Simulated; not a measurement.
# Ce4As4Au4, PBE: a self-consistent calculation at fixed positions

Program: an electronic-structure code (development build), plane waves with its own PAW datasets. The cell is a known structure type with other elements put in, then strained and with its atoms displaced. It was generated, and needn't be a real material.

## Input

Lengths are in Å, energies in eV and positions fractional. Keys for the starting density, mixing and convergence are left out.

```yaml
crystal:
  lattice:
    - [4.626501, -0.006447, -0.002445]
    - [-2.318829, 4.006083, -0.000529]
    - [-0.008814, -0.007292, 16.657278]
  atoms:
    - { symbol: Ce, position: [0.016426, 0.015976, 1.6e-05] }
    - { symbol: Ce, position: [0.006221, 0.996018, 0.506951] }
    - { symbol: As, position: [0.338151, 0.636202, 0.110265] }
    - { symbol: As, position: [0.686194, 0.34959, 0.613322] }
    - { symbol: As, position: [0.340902, 0.66449, 0.400405] }
    - { symbol: As, position: [0.72652, 0.379792, 0.894028] }
    - { symbol: Au, position: [0.661771, 0.337213, 0.161814] }
    - { symbol: Au, position: [0.357603, 0.687241, 0.651957] }
    - { symbol: Au, position: [0.660094, 0.305922, 0.349771] }
    - { symbol: Au, position: [0.336766, 0.66985, 0.841544] }
    - { symbol: Ce, position: [0.004262, 0.008232, 0.248996] }
    - { symbol: Ce, position: [0.950632, 0.973686, 0.751682] }
kpoints:
  mp_grid: { grid: [5, 5, 1], shift: [0.5, 0.5, 0.5] }
magnetization:
  spin_polarized: false
scf:
  occupations: { method: fermi_dirac }
  lower_state_search: "off"
hamiltonian:
  pseudopotentials: { kind: paw }
  xc: pbe
basis:
  ecutwfc: 420
```

## Result

- Free energy: -98333.9672 eV per cell, -8194.4973 eV per atom (its zero depends on the PAW datasets)
- Energy extrapolated to zero smearing: -98333.3834 eV per cell
- Valence electrons: 184
- k-points at the start of the run: 13
- Spin: not polarised

Electrons near each atom are the smooth valence density's integral over a sphere (radii in Å: Ce 1.40, As 1.40, Au 1.40). The spheres may overlap, only waves up to 11 Å⁻¹ are summed, and the values aren't ionic charges.

| Atom | Electrons |
|---|---|
| Ce 1 | 9.22 |
| Ce 2 | 9.23 |
| As 3 | 13.99 |
| As 4 | 14.01 |
| As 5 | 13.96 |
| As 6 | 14.01 |
| Au 7 | 17.87 |
| Au 8 | 17.87 |
| Au 9 | 17.82 |
| Au 10 | 17.88 |
| Ce 11 | 9.26 |
| Ce 12 | 9.29 |

Long-wave Fourier components of the smooth valence density, as its integral over the cell times exp(-iG·r), in electrons:

| h k l | d, Å | Re | Im |
|---|---|---|---|
| 0 0 1 | 16.657 | -1.72 | 1.10 |
| 0 0 2 | 8.329 | -14.3 | -1.08 |
| 0 0 3 | 5.552 | -2.36 | 0.70 |
| 0 0 4 | 4.164 | -56.5 | 4.78 |
| 1 -1 0 | 4.011 | -24.3 | 3.61 |
| 0 1 0 | 4.003 | -27.6 | 1.75 |
| 1 0 0 | 4.001 | -24.3 | 4.41 |
| 1 -1 -1 | 3.900 | 18.2 | 1.61 |
| 1 -1 1 | 3.899 | -12.6 | -1.60 |
| 0 1 -1 | 3.893 | 16.9 | 0.40 |
| 1 0 -1 | 3.891 | -6.48 | -2.64 |
| 0 1 1 | 3.891 | -25.0 | -1.72 |
| 1 0 1 | 3.889 | 14.9 | 2.61 |
| 1 -1 -2 | 3.614 | 5.33 | 4.97 |

This state isn't known to be the ground state.
